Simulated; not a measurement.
# Se6Gd2O2Au2S, PBEsol: a self-consistent calculation at fixed positions

Program: an electronic-structure code (development build), plane waves with its own PAW datasets. The cell is a crystal's, with a point defect. It was generated, and needn't be a real material.

## Input

Lengths are in Å, energies in eV and positions fractional. Keys for the starting density, mixing and convergence are left out.

```yaml
crystal:
  lattice:
    - [4.122083, 0.032113, 0.003391]
    - [2.007535, -6.779774, 0.009619]
    - [-0.008579, 0.012032, -10.279543]
  atoms:
    - { symbol: Se, position: [0.346348, 0.283843, 0.946743] }
    - { symbol: Se, position: [0.69876, 0.733351, 0.443925] }
    - { symbol: Se, position: [0.7191, 0.688893, 0.050986] }
    - { symbol: Se, position: [0.400791, 0.267953, 0.544138] }
    - { symbol: Gd, position: [0.037246, 0.982511, 0.996773] }
    - { symbol: Gd, position: [0.001765, 0.011621, 0.515037] }
    - { symbol: O, position: [0.7442, 0.494713, 0.74359] }
    - { symbol: O, position: [0.224619, 0.514051, 0.233775] }
    - { symbol: Se, position: [0.095705, 0.845485, 0.75571] }
    - { symbol: Se, position: [0.921932, 0.145262, 0.254012] }
    - { symbol: Au, position: [0.420845, 0.087742, 0.756523] }
    - { symbol: Au, position: [0.607602, 0.907755, 0.229276] }
    - { symbol: S, position: [0.824491, 0.43254, 0.929027] }
kpoints:
  mp_grid: { grid: [5, 3, 2], shift: [0.5, 0.5, 0.0] }
magnetization:
  spin_polarized: false
scf:
  occupations: { method: gaussian, width: 0.094 }
  lower_state_search: "off"
hamiltonian:
  pseudopotentials: { kind: paw }
  xc: pbesol
total_charge: 1
basis:
  ecutwfc: 420
```

## Result

- Free energy: -79012.7305 eV per cell, -6077.9023 eV per atom (its zero depends on the PAW datasets)
- Energy extrapolated to zero smearing: -79012.5271 eV per cell
- Valence electrons: 187
- k-points at the start of the run: 16
- Spin: not polarised

Electrons near each atom are the smooth valence density's integral over a sphere (radii in Å: Se 1.40, Gd 1.40, O 0.95, Au 1.40, S 1.32). The spheres may overlap, only waves up to 11 Å⁻¹ are summed, and the values aren't ionic charges.

| Atom | Electrons |
|---|---|
| Se 1 | 15.36 |
| Se 2 | 14.80 |
| Se 3 | 15.24 |
| Se 4 | 14.92 |
| Gd 5 | 15.94 |
| Gd 6 | 15.97 |
| O 7 | 5.29 |
| O 8 | 5.15 |
| Se 9 | 15.01 |
| Se 10 | 14.91 |
| Au 11 | 17.99 |
| Au 12 | 17.96 |
| S 13 | 5.57 |

Long-wave Fourier components of the smooth valence density, as its integral over the cell times exp(-iG·r), in electrons:

| h k l | d, Å | Re | Im |
|---|---|---|---|
| 0 0 1 | 10.280 | 8.44 | 3.58 |
| 0 1 0 | 6.795 | 49.7 | -0.94 |
| 0 1 -1 | 5.675 | -20.0 | 1.95 |
| 0 1 1 | 5.662 | 6.92 | 2.75 |
| 0 0 2 | 5.140 | 5.82 | 0.51 |
| 0 1 -2 | 4.104 | -16.3 | 0.51 |
| 0 1 2 | 4.095 | -9.93 | -5.75 |
| 1 0 0 | 3.962 | 1.67 | 7.47 |
| 1 1 0 | 3.927 | -16.4 | 3.53 |
| 1 0 -1 | 3.698 | -25.8 | 1.42 |
| 1 0 1 | 3.695 | 33.3 | -6.42 |
| 1 1 -1 | 3.671 | 3.36 | -10.5 |
| 1 1 1 | 3.666 | -10.7 | -0.95 |
| 0 0 3 | 3.426 | -7.37 | 4.47 |

This state isn't known to be the ground state.
